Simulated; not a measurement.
# Ca8O8, a composed functional: a self-consistent calculation at fixed positions

Program: an electronic-structure code (development build), plane waves with its own PAW datasets. The cell is a slab in vacuum. It was generated, and needn't be a real material.

## Input

Lengths are in Å, energies in eV and positions fractional. Keys for the starting density, mixing and convergence are left out.

```yaml
crystal:
  lattice:
    - [3.49927, 0.0, 0.0]
    - [1.627163, 3.103654, 0.0]
    - [0.0, 0.0, 37.63868903]
  atoms:
    - { symbol: Ca, position: [0.253179, 0.228434, 0.26911883] }
    - { symbol: Ca, position: [0.625191, 0.554429, 0.33748872] }
    - { symbol: Ca, position: [0.953276, 0.86146, 0.41073827] }
    - { symbol: Ca, position: [0.250632, 0.21567, 0.48593726] }
    - { symbol: Ca, position: [0.560927, 0.599415, 0.56053789] }
    - { symbol: Ca, position: [0.852246, 0.967505, 0.63068031] }
    - { symbol: Ca, position: [0.294909, 0.232619, 0.69979425] }
    - { symbol: Ca, position: [0.623046, 0.55858, 0.77416854] }
    - { symbol: O, position: [0.622037, 0.582006, 0.22583146] }
    - { symbol: O, position: [0.907684, 0.894143, 0.30730715] }
    - { symbol: O, position: [0.263002, 0.236358, 0.37744697] }
    - { symbol: O, position: [0.598309, 0.589734, 0.4525046] }
    - { symbol: O, position: [0.906777, 0.930621, 0.51905947] }
    - { symbol: O, position: [0.249071, 0.249807, 0.5894976] }
    - { symbol: O, position: [0.633403, 0.527178, 0.67083194] }
    - { symbol: O, position: [0.855295, 0.947113, 0.73386169] }
kpoints:
  mp_grid: { grid: [6, 6, 1], shift: [0.5, 0.5, 0.0] }
magnetization:
  spin_polarized: false
scf:
  occupations: { method: fermi_dirac }
  lower_state_search: "off"
hamiltonian:
  pseudopotentials: { kind: paw }
  xc: { exchange: { rpbe: 0.62, slater: 0.38 }, correlation: lda }
efield:
  axis: 3
  dipole_correction: true
  amplitude: 0.242
basis:
  ecutwfc: 420
```

## Result

- Free energy: -19098.3105 eV per cell, -1193.6444 eV per atom (its zero depends on the PAW datasets)
- Energy extrapolated to zero smearing: -19098.1986 eV per cell
- Valence electrons: 128
- k-points at the start of the run: 18
- Spin: not polarised

Electrons near each atom are the smooth valence density's integral over a sphere (radii in Å: Ca 1.40, O 0.95). The spheres may overlap, only waves up to 11 Å⁻¹ are summed, and the values aren't ionic charges.

| Atom | Electrons |
|---|---|
| Ca 1 | 8.45 |
| Ca 2 | 8.66 |
| Ca 3 | 8.56 |
| Ca 4 | 8.66 |
| Ca 5 | 8.64 |
| Ca 6 | 8.56 |
| Ca 7 | 8.79 |
| Ca 8 | 8.45 |
| O 9 | 5.30 |
| O 10 | 5.69 |
| O 11 | 5.65 |
| O 12 | 5.64 |
| O 13 | 5.64 |
| O 14 | 5.66 |
| O 15 | 5.69 |
| O 16 | 5.65 |

Long-wave Fourier components of the smooth valence density, as its integral over the cell times exp(-iG·r), in electrons:

| h k l | d, Å | Re | Im |
|---|---|---|---|
| 0 0 1 | 37.639 | -68.0 | 3.37 |
| 0 0 2 | 18.819 | -16.6 | 0.65 |
| 0 0 3 | 12.546 | 17.3 | -2.44 |
| 0 0 4 | 9.410 | 13.8 | -1.73 |
| 0 0 5 | 7.528 | -6.34 | 2.53 |
| 0 0 6 | 6.273 | -7.30 | 0.39 |
| 0 0 7 | 5.377 | -0.75 | -0.53 |
| 0 0 8 | 4.705 | 2.19 | 0.65 |
| 0 0 9 | 4.182 | 4.55 | -3.92 |
| 0 0 10 | 3.764 | 3.06 | 4.69 |
| 0 0 11 | 3.422 | -10.3 | -1.76 |
| 0 0 12 | 3.137 | 1.28 | 2.79 |
| 0 1 0 | 3.104 | -3.16 | -1.64 |
| 1 0 0 | 3.099 | -6.14 | 8.33 |

This state isn't known to be the ground state.
